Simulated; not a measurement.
# As2O6Ba6B2, PBE: a self-consistent calculation at fixed positions

Program: an electronic-structure code (development build), plane waves with its own PAW datasets. The cell is disordered. It was generated, and needn't be a real material.

## Input

Lengths are in Å, energies in eV and positions fractional. Keys for the starting density, mixing and convergence are left out.

```yaml
crystal:
  lattice:
    - [6.593479, 0.820112, 0.962665]
    - [0.197599, 7.838629, 0.545224]
    - [-0.682115, -0.348906, 7.107241]
  atoms:
    - { symbol: As, position: [0.985961, 0.530968, 0.187959] }
    - { symbol: As, position: [0.295864, 0.260334, 0.578772] }
    - { symbol: O, position: [0.452497, 0.550906, 0.291567] }
    - { symbol: O, position: [0.091324, 0.449292, 0.451587] }
    - { symbol: O, position: [0.177432, 0.995386, 0.227793] }
    - { symbol: O, position: [0.731546, 0.577348, 0.911225] }
    - { symbol: O, position: [0.841344, 0.893441, 0.929764] }
    - { symbol: O, position: [0.447572, 0.68395, 0.621101] }
    - { symbol: Ba, position: [0.427514, 0.928574, 0.899755] }
    - { symbol: Ba, position: [0.718263, 0.359862, 0.523724] }
    - { symbol: Ba, position: [0.35653, 0.474463, 0.919508] }
    - { symbol: Ba, position: [0.545397, 0.951409, 0.395553] }
    - { symbol: B, position: [0.742064, 0.739241, 0.111115] }
    - { symbol: B, position: [0.092291, 0.224803, 0.333458] }
    - { symbol: Ba, position: [0.040695, 0.781806, 0.572098] }
    - { symbol: Ba, position: [0.944645, 0.213039, 0.96398] }
kpoints:
  mp_grid: { grid: [3, 3, 3], shift: [0.0, 0.0, 0.5] }
magnetization:
  spin_polarized: false
scf:
  occupations: { method: fermi_dirac }
  lower_state_search: "off"
hamiltonian:
  pseudopotentials: { kind: paw }
  xc: pbe
basis:
  ecutwfc: 420
```

## Result

- Free energy: -49123.1067 eV per cell, -3070.1942 eV per atom (its zero depends on the PAW datasets)
- Energy extrapolated to zero smearing: -49122.9819 eV per cell
- Valence electrons: 132
- k-points at the start of the run: 14
- Spin: not polarised

Electrons near each atom are the smooth valence density's integral over a sphere (radii in Å: As 1.40, O 0.95, Ba 1.40, B 1.15). The spheres may overlap, only waves up to 11 Å⁻¹ are summed, and the values aren't ionic charges.

| Atom | Electrons |
|---|---|
| As 1 | 14.05 |
| As 2 | 14.15 |
| O 3 | 5.35 |
| O 4 | 5.59 |
| O 5 | 5.47 |
| O 6 | 5.45 |
| O 7 | 5.48 |
| O 8 | 5.48 |
| Ba 9 | 7.41 |
| Ba 10 | 7.43 |
| Ba 11 | 7.43 |
| Ba 12 | 7.44 |
| B 13 | 2.37 |
| B 14 | 2.34 |
| Ba 15 | 7.33 |
| Ba 16 | 7.42 |

Long-wave Fourier components of the smooth valence density, as the integral over the cell of the density times exp(-iG·r), in electrons:

| h k l | d, Å | Re | Im |
|---|---|---|---|
| 0 1 0 | 7.763 | -17.3 | -0.81 |
| 0 0 1 | 7.141 | -6.67 | -3.65 |
| 1 0 0 | 6.625 | 4.36 | -11.2 |
| 1 1 0 | 5.479 | -19.2 | -6.64 |
| 0 1 1 | 5.286 | 5.27 | 17.7 |
| 0 1 -1 | 5.226 | 0.35 | 4.08 |
| 1 0 1 | 4.958 | 9.55 | 1.48 |
| 1 0 -1 | 4.762 | 8.36 | 29.6 |
| 1 -1 0 | 4.691 | 4.53 | 3.29 |
| 1 1 1 | 4.437 | -1.33 | 1.37 |
| 1 1 -1 | 4.262 | 7.87 | -14.1 |
| 1 -1 1 | 3.961 | -0.52 | 16.8 |
| 1 -1 -1 | 3.882 | 2.22 | -9.39 |
| 0 2 0 | 3.881 | 11.7 | 6.59 |

This state isn't known to be the ground state.
